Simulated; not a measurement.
# Cd2W4B8, a composed functional: a self-consistent calculation at fixed positions

Program: an electronic-structure code (development build), plane waves with its own PAW datasets. The cell is a known structure type with other elements put in, then strained and with its atoms displaced. It was generated, and needn't be a real material.

## Input

Lengths are in Å, energies in eV and positions fractional. Keys for the starting density, mixing and convergence are left out.

```yaml
crystal:
  lattice:
    - [0.055219, 4.282355, 4.313542]
    - [4.426786, 0.036188, 4.332573]
    - [4.416696, 4.291297, 0.046278]
  atoms:
    - { symbol: Cd, position: [0.97161, 0.04436, 0.997365] }
    - { symbol: Cd, position: [0.24197, 0.282085, 0.22754] }
    - { symbol: W, position: [0.629359, 0.63816, 0.631462] }
    - { symbol: W, position: [0.108633, 0.60863, 0.64935] }
    - { symbol: W, position: [0.612351, 0.614314, 0.138615] }
    - { symbol: W, position: [0.620419, 0.113098, 0.651835] }
    - { symbol: B, position: [0.3843, 0.376432, 0.373976] }
    - { symbol: B, position: [0.407229, 0.856556, 0.863791] }
    - { symbol: B, position: [0.38768, 0.394796, 0.848186] }
    - { symbol: B, position: [0.877637, 0.389737, 0.862499] }
    - { symbol: B, position: [0.853568, 0.368427, 0.388857] }
    - { symbol: B, position: [0.879448, 0.859229, 0.870255] }
    - { symbol: B, position: [0.392478, 0.828047, 0.388158] }
    - { symbol: B, position: [0.847601, 0.875411, 0.413338] }
kpoints:
  mp_grid: { grid: [4, 4, 4], shift: [0.5, 0.0, 0.0] }
magnetization:
  spin_polarized: false
scf:
  occupations: { method: fermi_dirac, width: 0.1321 }
  lower_state_search: "off"
hamiltonian:
  pseudopotentials: { kind: paw }
  xc: { exchange: { rpbe: 0.11, pbe: 0.89 }, correlation: lyp }
basis:
  ecutwfc: 420
```

## Result

- Free energy: -59222.0523 eV per cell, -4230.1466 eV per atom (its zero depends on the PAW datasets)
- Energy extrapolated to zero smearing: -59221.8776 eV per cell
- Valence electrons: 120
- k-points at the start of the run: 32
- Spin: not polarised

Electrons near each atom are the smooth valence density's integral over a sphere (radii in Å: Cd 1.40, W 1.40, B 1.15). The spheres may overlap, only waves up to 11 Å⁻¹ are summed, and the values aren't ionic charges.

| Atom | Electrons |
|---|---|
| Cd 1 | 19.62 |
| Cd 2 | 19.61 |
| W 3 | 13.41 |
| W 4 | 13.30 |
| W 5 | 13.27 |
| W 6 | 13.26 |
| B 7 | 3.35 |
| B 8 | 3.47 |
| B 9 | 3.53 |
| B 10 | 4.11 |
| B 11 | 3.29 |
| B 12 | 3.29 |
| B 13 | 3.18 |
| B 14 | 3.43 |

Long-wave Fourier components of the smooth valence density, as its integral over the cell times exp(-iG·r), in electrons:

| h k l | d, Å | Re | Im |
|---|---|---|---|
| 1 1 1 | 5.041 | 2.49 | -2.25 |
| 0 1 0 | 4.985 | -3.71 | -4.99 |
| 0 0 1 | 4.970 | 5.08 | 2.11 |
| 1 0 0 | 4.957 | 1.19 | 2.81 |
| 0 1 1 | 4.394 | -1.74 | -3.16 |
| 1 1 0 | 4.300 | -2.26 | 0.70 |
| 1 0 1 | 4.269 | -1.31 | 0.16 |
| 1 2 1 | 3.096 | 26.2 | -4.43 |
| 1 1 2 | 3.078 | 27.0 | 0.35 |
| 1 0 -1 | 3.050 | 27.2 | -1.22 |
| 1 -1 0 | 3.046 | 25.3 | 11.2 |
| 2 1 1 | 3.039 | 27.1 | 2.75 |
| 0 1 -1 | 3.020 | 25.7 | -9.73 |
| 1 2 2 | 2.657 | 17.2 | -26.5 |

This state isn't known to be the ground state.
